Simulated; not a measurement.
# Ba2Ti2O6, r2SCAN: a self-consistent calculation at fixed positions

Program: an electronic-structure code (development build), plane waves with its own PAW datasets. The cell matches entry 1507756 of the Crystallography Open Database, at 0.960 times its volume per atom.

## Input

Lengths are in Å, energies in eV and positions fractional. Keys for the starting density, mixing and convergence are left out.

```yaml
crystal:
  lattice:
    - [3.94639975, 3.94639975, 0.0]
    - [3.94639975, -3.94639975, 0.0]
    - [0.0, 0.0, 3.96327103]
  atoms:
    - { symbol: Ba, position: [0.0, 0.0, 0.0] }
    - { symbol: Ba, position: [0.5, 0.5, 0.0] }
    - { symbol: Ti, position: [0.0, 0.5, 0.482] }
    - { symbol: Ti, position: [0.5, 0.0, 0.482] }
    - { symbol: O, position: [0.0, 0.5, 0.016] }
    - { symbol: O, position: [0.5, 0.0, 0.016] }
    - { symbol: O, position: [0.25, 0.25, 0.515] }
    - { symbol: O, position: [0.75, 0.75, 0.515] }
    - { symbol: O, position: [0.25, 0.75, 0.515] }
    - { symbol: O, position: [0.75, 0.25, 0.515] }
kpoints:
  mp_grid: { grid: [3, 3, 5], shift: [0.5, 0.5, 0.5] }
magnetization:
  spin_polarized: true
scf:
  occupations: { method: fermi_dirac }
hamiltonian:
  pseudopotentials: { kind: paw }
  xc: r2scan
basis:
  ecutwfc: 500
```

## Result

- Free energy: -20367.5176 eV per cell, -2036.7518 eV per atom (its zero depends on the PAW datasets)
- Energy extrapolated to zero smearing: -20367.5176 eV per cell
- Valence electrons: 80
- k-points at the start of the run: 9
- Spin: collinear, with every site's spin moment under 0.01 μB

Electrons near each atom are the smooth valence density's integral over a sphere (radii in Å: Ba 1.40, Ti 1.40, O 0.95). The spheres may overlap, only waves up to 11 Å⁻¹ are summed, and the values aren't ionic charges.

| Atom | Electrons |
|---|---|
| Ba 1 | 7.47 |
| Ba 2 | 7.47 |
| Ti 3 | 11.93 |
| Ti 4 | 11.93 |
| O 5 | 5.78 |
| O 6 | 5.78 |
| O 7 | 5.77 |
| O 8 | 5.77 |
| O 9 | 5.77 |
| O 10 | 5.77 |

Long-wave Fourier components of the smooth valence density, as its integral over the cell times exp(-iG·r), in electrons:

| h k l | d, Å | Re | Im |
|---|---|---|---|
| 0 0 1 | 3.963 | -16.9 | -1.06 |
| 1 1 0 | 3.946 | -17.0 | 0.00 |
| 1 -1 0 | 3.946 | -17.0 | 0.00 |
| 1 1 1 | 2.796 | 10.7 | 2.44 |
| 1 1 -1 | 2.796 | 10.7 | -2.44 |
| 1 -1 1 | 2.796 | 10.7 | 2.44 |
| 1 -1 -1 | 2.796 | 10.7 | -2.44 |
| 0 2 0 | 2.791 | 10.7 | 0.00 |
| 2 0 0 | 2.791 | 10.7 | 0.00 |
| 2 0 1 | 2.282 | 13.9 | -3.39 |
| 2 0 -1 | 2.282 | 13.9 | 3.39 |
| 0 2 1 | 2.282 | 13.9 | -3.39 |
| 0 2 -1 | 2.282 | 13.9 | 3.39 |
| 0 0 2 | 1.982 | 28.7 | -1.44 |

This state isn't known to be the ground state.
